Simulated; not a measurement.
# Tm2As4Cu, r2SCAN: a self-consistent calculation at fixed positions

Program: an electronic-structure code (development build), plane waves with its own PAW datasets. The cell is a crystal's, with a point defect. It was generated, and needn't be a real material.

## Input

Lengths are in Å, energies in eV and positions fractional. Keys for the starting density, mixing and convergence are left out.

```yaml
crystal:
  lattice:
    - [3.888361, 0.013249, 0.015636]
    - [0.013249, 3.889394, 0.047645]
    - [0.03967, 0.12088, 9.619811]
  atoms:
    - { symbol: Tm, position: [0.268324, 0.301941, 0.240528] }
    - { symbol: Tm, position: [0.790533, 0.735386, 0.754173] }
    - { symbol: As, position: [0.697777, 0.211406, 0.986979] }
    - { symbol: As, position: [0.318909, 0.839624, 0.009886] }
    - { symbol: As, position: [0.747954, 0.722343, 0.338506] }
    - { symbol: As, position: [0.300883, 0.201892, 0.680214] }
    - { symbol: Cu, position: [0.772075, 0.242303, 0.485037] }
kpoints:
  mp_grid: { grid: [5, 5, 2], shift: [0.0, 0.5, 0.5] }
magnetization:
  spin_polarized: false
scf:
  occupations: { method: fermi_dirac }
  lower_state_search: standard
hamiltonian:
  pseudopotentials: { kind: paw }
  xc: r2scan
basis:
  ecutwfc: 500
```

## Result

- Free energy: -51937.5731 eV per cell, -7419.6533 eV per atom (its zero depends on the PAW datasets)
- Energy extrapolated to zero smearing: -51937.2817 eV per cell
- Valence electrons: 125
- k-points at the start of the run: 25
- Spin: not polarised

Electrons near each atom are the smooth valence density's integral over a sphere (radii in Å: Tm 1.40, As 1.40, Cu 1.40). The spheres may overlap, only waves up to 11 Å⁻¹ are summed, and the values aren't ionic charges.

| Atom | Electrons |
|---|---|
| Tm 1 | 20.93 |
| Tm 2 | 20.92 |
| As 3 | 14.42 |
| As 4 | 14.42 |
| As 5 | 14.28 |
| As 6 | 14.14 |
| Cu 7 | 18.57 |

Long-wave Fourier components of the smooth valence density, as its integral over the cell times exp(-iG·r), in electrons:

| h k l | d, Å | Re | Im |
|---|---|---|---|
| 0 0 1 | 9.617 | -1.62 | -0.61 |
| 0 0 2 | 4.809 | -10.7 | 4.00 |
| 0 1 0 | 3.888 | 3.81 | -16.1 |
| 1 0 0 | 3.888 | -7.80 | 16.4 |
| 0 1 1 | 3.636 | -7.25 | 20.9 |
| 1 0 1 | 3.615 | -23.5 | -13.9 |
| 1 0 -1 | 3.595 | 5.82 | -20.0 |
| 0 1 -1 | 3.574 | 21.4 | 3.87 |
| 0 0 3 | 3.206 | 22.5 | -7.53 |
| 0 1 2 | 3.061 | 0.14 | -18.3 |
| 1 0 2 | 3.035 | -30.2 | 19.7 |
| 1 0 -2 | 3.012 | 19.1 | 13.3 |
| 0 1 -2 | 2.988 | 27.2 | -11.0 |
| 1 1 0 | 2.759 | -19.8 | 3.06 |

This state isn't known to be the ground state.
